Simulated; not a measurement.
# H2Te, a composed functional: a self-consistent calculation at fixed positions

Program: an electronic-structure code (development build), plane waves with its own PAW datasets. The cell is a known structure type with other elements put in, then strained and with its atoms displaced. It was generated, and needn't be a real material.

## Input

Lengths are in Å, energies in eV and positions fractional. Keys for the starting density, mixing and convergence are left out.

```yaml
crystal:
  lattice:
    - [-0.02022, 3.093452, 3.135357]
    - [3.100923, -0.014829, 3.129967]
    - [3.108957, 3.096096, -0.022863]
  atoms:
    - { symbol: H, position: [0.260551, 0.246651, 0.238822] }
    - { symbol: H, position: [0.747623, 0.747272, 0.744359] }
    - { symbol: Te, position: [0.986161, 0.999123, 0.019542] }
kpoints:
  mp_grid: { grid: [5, 5, 5], shift: [0.5, 0.5, 0.5] }
magnetization:
  spin_polarized: false
scf:
  occupations: { method: fermi_dirac, width: 0.0751 }
  lower_state_search: "off"
hamiltonian:
  pseudopotentials: { kind: paw }
  xc: { exchange: { rpbe: 0.59, b88: 0.41 }, correlation: lyp }
basis:
  ecutwfc: 420
```

## Result

- Free energy: -7018.2038 eV per cell, -2339.4013 eV per atom (its zero depends on the PAW datasets)
- Energy extrapolated to zero smearing: -7018.1862 eV per cell
- Valence electrons: 18
- k-points at the start of the run: 63
- Spin: not polarised

Electrons near each atom are the smooth valence density's integral over a sphere (radii in Å: H 0.66, Te 1.40). The spheres may overlap, only waves up to 11 Å⁻¹ are summed, and the values aren't ionic charges.

| Atom | Electrons |
|---|---|
| H 1 | 0.48 |
| H 2 | 0.48 |
| Te 3 | 13.75 |

Long-wave Fourier components of the smooth valence density, as the integral over the cell of the density times exp(-iG·r), in electrons:

| h k l | d, Å | Re | Im |
|---|---|---|---|
| 0 0 1 | 3.616 | 10.7 | -1.32 |
| 1 0 0 | 3.612 | 10.6 | 0.94 |
| 0 1 0 | 3.604 | 10.7 | 0.06 |
| 1 1 1 | 3.581 | 10.7 | -0.32 |
| 1 1 0 | 3.144 | 8.30 | 0.91 |
| 0 1 1 | 3.115 | 8.21 | -1.24 |
| 1 0 1 | 3.102 | 8.25 | -0.39 |
| 1 0 -1 | 2.223 | 7.56 | 1.33 |
| 0 1 -1 | 2.214 | 7.62 | 0.83 |
| 1 2 1 | 2.203 | 7.63 | -0.10 |
| 1 -1 0 | 2.202 | 7.60 | 0.50 |
| 2 1 1 | 2.202 | 7.63 | 0.40 |
| 1 1 2 | 2.194 | 7.52 | -0.92 |
| 1 1 -1 | 1.899 | 5.44 | 1.18 |

This state isn't known to be the ground state.
